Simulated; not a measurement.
# Li4Ge2Zr, a composed functional: a self-consistent calculation at fixed positions

Program: an electronic-structure code (development build), plane waves with its own PAW datasets. The cell is strained, with displaced atoms. It was generated, and needn't be a real material.

## Input

Lengths are in Å, energies in eV and positions fractional. Keys for the starting density, mixing and convergence are left out.

```yaml
crystal:
  lattice:
    - [4.719409, -0.057661, 0.321086]
    - [-2.409641, 4.224528, -0.121181]
    - [-1.964162, 1.485744, 6.287344]
  atoms:
    - { symbol: Li, position: [0.795478, 0.203546, 0.373743] }
    - { symbol: Li, position: [0.243859, 0.80797, 0.654507] }
    - { symbol: Li, position: [0.917761, 0.074343, 0.771212] }
    - { symbol: Li, position: [0.065451, 0.911526, 0.217751] }
    - { symbol: Ge, position: [0.638682, 0.359292, 0.902001] }
    - { symbol: Ge, position: [0.334117, 0.605513, 0.089481] }
    - { symbol: Zr, position: [0.489133, 0.480845, 0.493469] }
kpoints:
  mp_grid: { grid: [3, 3, 2], shift: [0, 0, 0] }
magnetization:
  spin_polarized: false
scf:
  occupations: { method: fermi_dirac }
hamiltonian:
  pseudopotentials: { kind: paw }
  xc: { exchange: pbe, correlation: pbe, exx: { coeff: 0.154 } }
basis:
  ecutwfc: 420
```

## Result

The hybrid ran on the mesh above. Its free energy and density were then corrected to a 5×5×3 mesh, by adding the change that a PBE run showed between the two meshes.

- Free energy: -13594.0929 eV per cell, -1942.0133 eV per atom (its zero depends on the PAW datasets)
- Valence electrons: 52
- k-points at the start of the run: 10
- Spin: not polarised

Electrons near each atom are the smooth valence density's integral over a sphere (radii in Å: Li 1.40, Ge 1.40, Zr 1.40). The spheres may overlap, only waves up to 11 Å⁻¹ are summed, and the values aren't ionic charges.

| Atom | Electrons |
|---|---|
| Li 1 | 2.78 |
| Li 2 | 2.78 |
| Li 3 | 2.68 |
| Li 4 | 2.64 |
| Ge 5 | 12.77 |
| Ge 6 | 12.81 |
| Zr 7 | 9.99 |

Long-wave Fourier components of the smooth valence density, as its integral over the cell times exp(-iG·r), in electrons:

| h k l | d, Å | Re | Im |
|---|---|---|---|
| 0 0 1 | 6.391 | 8.58 | 0.48 |
| 0 1 0 | 4.080 | -18.5 | -2.59 |
| 1 0 0 | 4.064 | -16.1 | -1.56 |
| 1 -1 -1 | 3.959 | -17.9 | 1.42 |
| 1 -1 0 | 3.955 | 2.74 | 0.05 |
| 0 1 1 | 3.872 | 1.57 | 1.32 |
| 1 0 -1 | 3.574 | 5.31 | 0.33 |
| 1 0 1 | 3.301 | -11.2 | -2.07 |
| 0 0 2 | 3.196 | 9.32 | 0.76 |
| 0 1 -1 | 3.124 | -12.7 | -1.07 |
| 1 -1 -2 | 2.980 | -11.6 | 0.96 |
| 1 -1 1 | 2.974 | 2.94 | -0.63 |
| 0 1 2 | 2.860 | 2.18 | -0.89 |
| 1 0 -2 | 2.626 | 5.27 | 0.58 |

This state isn't known to be the ground state.
